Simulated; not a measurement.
# LuKSe2, PBE: a self-consistent calculation at fixed positions

Program: an electronic-structure code (development build), plane waves with its own PAW datasets. The cell is a known structure type with other elements put in, then strained and with its atoms displaced. It was generated, and needn't be a real material.

## Input

Lengths are in Å, energies in eV and positions fractional. Keys for the starting density, mixing and convergence are left out.

```yaml
crystal:
  lattice:
    - [4.101466, -0.004613, -0.01256]
    - [-2.054728, 3.580235, -0.006742]
    - [-2.075251, 1.167191, 7.645844]
  atoms:
    - { symbol: Lu, position: [0.501073, 0.488563, 0.486877] }
    - { symbol: K, position: [0.926231, 0.022414, 0.979723] }
    - { symbol: Se, position: [0.172717, 0.728552, 0.708593] }
    - { symbol: Se, position: [0.713338, 0.19584, 0.274963] }
kpoints:
  mp_grid: { grid: [5, 5, 3], shift: [0.5, 0.5, 0.0] }
magnetization:
  spin_polarized: false
scf:
  occupations: { method: fermi_dirac }
  lower_state_search: "off"
hamiltonian:
  pseudopotentials: { kind: paw }
  xc: pbe
basis:
  ecutwfc: 420
```

## Result

- Free energy: -27214.9691 eV per cell, -6803.7423 eV per atom (its zero depends on the PAW datasets)
- Energy extrapolated to zero smearing: -27214.9691 eV per cell
- Valence electrons: 66
- k-points at the start of the run: 38
- Spin: not polarised

Electrons near each atom are the smooth valence density's integral over a sphere (radii in Å: Lu 1.40, K 1.40, Se 1.40). The spheres may overlap, only waves up to 11 Å⁻¹ are summed, and the values aren't ionic charges.

| Atom | Electrons |
|---|---|
| Lu 1 | 22.75 |
| K 2 | 7.88 |
| Se 3 | 15.12 |
| Se 4 | 15.11 |

Long-wave Fourier components of the smooth valence density, as its integral over the cell times exp(-iG·r), in electrons:

| h k l | d, Å | Re | Im |
|---|---|---|---|
| 0 0 1 | 7.644 | -21.4 | -1.21 |
| 0 0 2 | 3.822 | 2.02 | 2.32 |
| 0 1 0 | 3.539 | -10.5 | -1.56 |
| 1 -1 -1 | 3.521 | -13.8 | 5.60 |
| 1 0 0 | 3.508 | -10.5 | 3.78 |
| 0 1 1 | 3.408 | 1.17 | -3.99 |
| 1 0 -1 | 3.404 | 1.07 | -6.93 |
| 1 -1 0 | 3.400 | 0.03 | -1.02 |
| 0 1 -1 | 3.045 | 42.9 | 2.36 |
| 1 -1 -2 | 3.028 | 43.2 | -2.03 |
| 1 0 1 | 3.009 | 40.3 | 12.4 |
| 1 0 -2 | 2.822 | -5.83 | 5.38 |
| 0 1 2 | 2.811 | -5.20 | -1.15 |
| 1 -1 1 | 2.811 | -4.19 | 4.66 |

This state isn't known to be the ground state.
